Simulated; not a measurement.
# CrF6K2Na, r2SCAN: a self-consistent calculation at fixed positions

Program: an electronic-structure code (development build), plane waves with its own PAW datasets. The cell is strained, with displaced atoms. It was generated, and needn't be a real material.

## Input

Lengths are in Å, energies in eV and positions fractional. Keys for the starting density, mixing and convergence are left out.

```yaml
crystal:
  lattice:
    - [-0.000382, 4.169308, 4.170056]
    - [4.171484, -0.000789, 4.170462]
    - [4.170874, 4.169104, -0.000179]
  atoms:
    - { symbol: Cr, position: [0.979166, 0.002038, 0.017301] }
    - { symbol: F, position: [0.755899, 0.226346, 0.266439] }
    - { symbol: F, position: [0.245168, 0.750193, 0.234027] }
    - { symbol: F, position: [0.219401, 0.767461, 0.751822] }
    - { symbol: F, position: [0.776648, 0.248674, 0.737464] }
    - { symbol: F, position: [0.216643, 0.241249, 0.793084] }
    - { symbol: F, position: [0.742651, 0.766827, 0.234828] }
    - { symbol: K, position: [0.241336, 0.256089, 0.226702] }
    - { symbol: K, position: [0.731217, 0.762561, 0.763092] }
    - { symbol: Na, position: [0.498256, 0.477716, 0.50634] }
kpoints:
  mp_grid: { grid: [4, 4, 4], shift: [0.0, 0.0, 0.0] }
magnetization:
  spin_polarized: false
scf:
  occupations: { method: fermi_dirac }
  lower_state_search: "off"
hamiltonian:
  pseudopotentials: { kind: paw }
  xc: r2scan
basis:
  ecutwfc: 500
```

## Result

- Free energy: -12825.4146 eV per cell, -1282.5415 eV per atom (its zero depends on the PAW datasets)
- Energy extrapolated to zero smearing: -12825.2100 eV per cell
- Valence electrons: 83
- k-points at the start of the run: 36
- Spin: not polarised

Electrons near each atom are the smooth valence density's integral over a sphere (radii in Å: Cr 1.40, F 0.96, K 1.40, Na 1.40). The spheres may overlap, only waves up to 11 Å⁻¹ are summed, and the values aren't ionic charges.

| Atom | Electrons |
|---|---|
| Cr 1 | 13.52 |
| F 2 | 6.74 |
| F 3 | 6.72 |
| F 4 | 6.71 |
| F 5 | 6.72 |
| F 6 | 6.73 |
| F 7 | 6.72 |
| K 8 | 7.82 |
| K 9 | 7.81 |
| Na 10 | 8.72 |

Long-wave Fourier components of the smooth valence density, as its integral over the cell times exp(-iG·r), in electrons:

| h k l | d, Å | Re | Im |
|---|---|---|---|
| 0 1 0 | 4.816 | 6.80 | -1.20 |
| 1 0 0 | 4.816 | 6.97 | 1.48 |
| 0 0 1 | 4.815 | 7.07 | -1.00 |
| 1 1 1 | 4.815 | 2.98 | -0.79 |
| 0 1 1 | 4.171 | 17.9 | 0.00 |
| 1 1 0 | 4.170 | 18.1 | 1.17 |
| 1 0 1 | 4.170 | 18.0 | -0.98 |
| 1 -1 0 | 2.949 | 14.7 | 3.73 |
| 1 2 1 | 2.949 | 14.4 | 1.41 |
| 1 0 -1 | 2.949 | 14.9 | -2.44 |
| 0 1 -1 | 2.949 | 14.7 | 2.28 |
| 1 1 2 | 2.949 | 14.3 | -1.38 |
| 2 1 1 | 2.948 | 14.6 | 3.71 |
| 0 2 1 | 2.515 | -1.55 | -2.40 |

This state isn't known to be the ground state.
